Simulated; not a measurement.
# Ge8W4, BLYP +U: a self-consistent calculation at fixed positions

Program: an electronic-structure code (development build), plane waves with its own PAW datasets. The cell is a known structure type with other elements put in, at an estimated volume. It was generated, and needn't be a real material.

## Input

Lengths are in Å, energies in eV and positions fractional. Keys for the starting density, mixing and convergence are left out.

```yaml
crystal:
  lattice:
    - [6.338841, 0.0, 0.0]
    - [0.0, 3.448737, 0.0]
    - [0.0, 0.0, 8.576374]
  atoms:
    - { symbol: Ge, position: [0.865, 0.25, 0.0407] }
    - { symbol: Ge, position: [0.635, 0.75, 0.5407] }
    - { symbol: Ge, position: [0.365, 0.25, 0.4593] }
    - { symbol: Ge, position: [0.135, 0.75, 0.9593] }
    - { symbol: W, position: [0.2498, 0.25, 0.1716] }
    - { symbol: W, position: [0.2502, 0.75, 0.6716] }
    - { symbol: W, position: [0.7498, 0.25, 0.3284] }
    - { symbol: W, position: [0.7502, 0.75, 0.8284] }
    - { symbol: Ge, position: [0.9369, 0.25, 0.6319] }
    - { symbol: Ge, position: [0.5631, 0.75, 0.1319] }
    - { symbol: Ge, position: [0.4369, 0.25, 0.8681] }
    - { symbol: Ge, position: [0.0631, 0.75, 0.3681] }
kpoints:
  mp_grid: { grid: [3, 5, 2], shift: [0.5, 0.5, 0.5] }
magnetization:
  spin_polarized: false
scf:
  occupations: { method: fermi_dirac }
  lower_state_search: "off"
hamiltonian:
  pseudopotentials: { kind: paw }
  xc: blyp
  hubbard:
    projectors: all-electron-ortho-atomic
    sites: [{ species: W, l: d, u_eff: 3.83 }]
basis:
  ecutwfc: 420
```

## Result

- Free energy: -76055.1957 eV per cell, -6337.9330 eV per atom (its zero depends on the PAW datasets)
- Energy extrapolated to zero smearing: -76055.1871 eV per cell
- Valence electrons: 168
- k-points at the start of the run: 6
- Spin: not polarised

Electrons near each atom are the smooth valence density's integral over a sphere (radii in Å: Ge 1.40, W 1.40). The spheres may overlap, only waves up to 11 Å⁻¹ are summed, and the values aren't ionic charges.

| Atom | Electrons |
|---|---|
| Ge 1 | 13.49 |
| Ge 2 | 13.49 |
| Ge 3 | 13.49 |
| Ge 4 | 13.49 |
| W 5 | 12.68 |
| W 6 | 12.68 |
| W 7 | 12.68 |
| W 8 | 12.68 |
| Ge 9 | 13.26 |
| Ge 10 | 13.26 |
| Ge 11 | 13.26 |
| Ge 12 | 13.26 |

Eigenvalues of the Hubbard occupation matrices (for one spin):

- W 5 5d: 0.39 0.52 0.54 0.60 0.64
- W 6 5d: 0.39 0.52 0.54 0.60 0.64
- W 7 5d: 0.39 0.52 0.54 0.60 0.64
- W 8 5d: 0.39 0.52 0.54 0.60 0.64

Long-wave Fourier components of the smooth valence density, as its integral over the cell times exp(-iG·r), in electrons:

| h k l | d, Å | Re | Im |
|---|---|---|---|
| 1 0 1 | 5.098 | 0.80 | 0.00 |
| 1 0 -1 | 5.098 | 0.80 | 0.00 |
| 0 0 2 | 4.288 | 13.7 | 0.00 |
| 1 0 2 | 3.552 | 2.58 | 0.00 |
| 1 0 -2 | 3.552 | -2.58 | 0.00 |
| 0 1 1 | 3.200 | -8.50 | 0.00 |
| 0 1 -1 | 3.200 | 8.50 | 0.00 |
| 2 0 0 | 3.169 | -8.41 | 0.00 |
| 2 0 1 | 2.973 | -10.7 | 0.00 |
| 2 0 -1 | 2.973 | 10.7 | 0.00 |
| 1 1 1 | 2.856 | 4.33 | 0.00 |
| 1 1 -1 | 2.856 | 4.33 | 0.00 |
| 1 -1 1 | 2.856 | -4.33 | 0.00 |
| 1 -1 -1 | 2.856 | -4.33 | 0.00 |

This state isn't known to be the ground state.
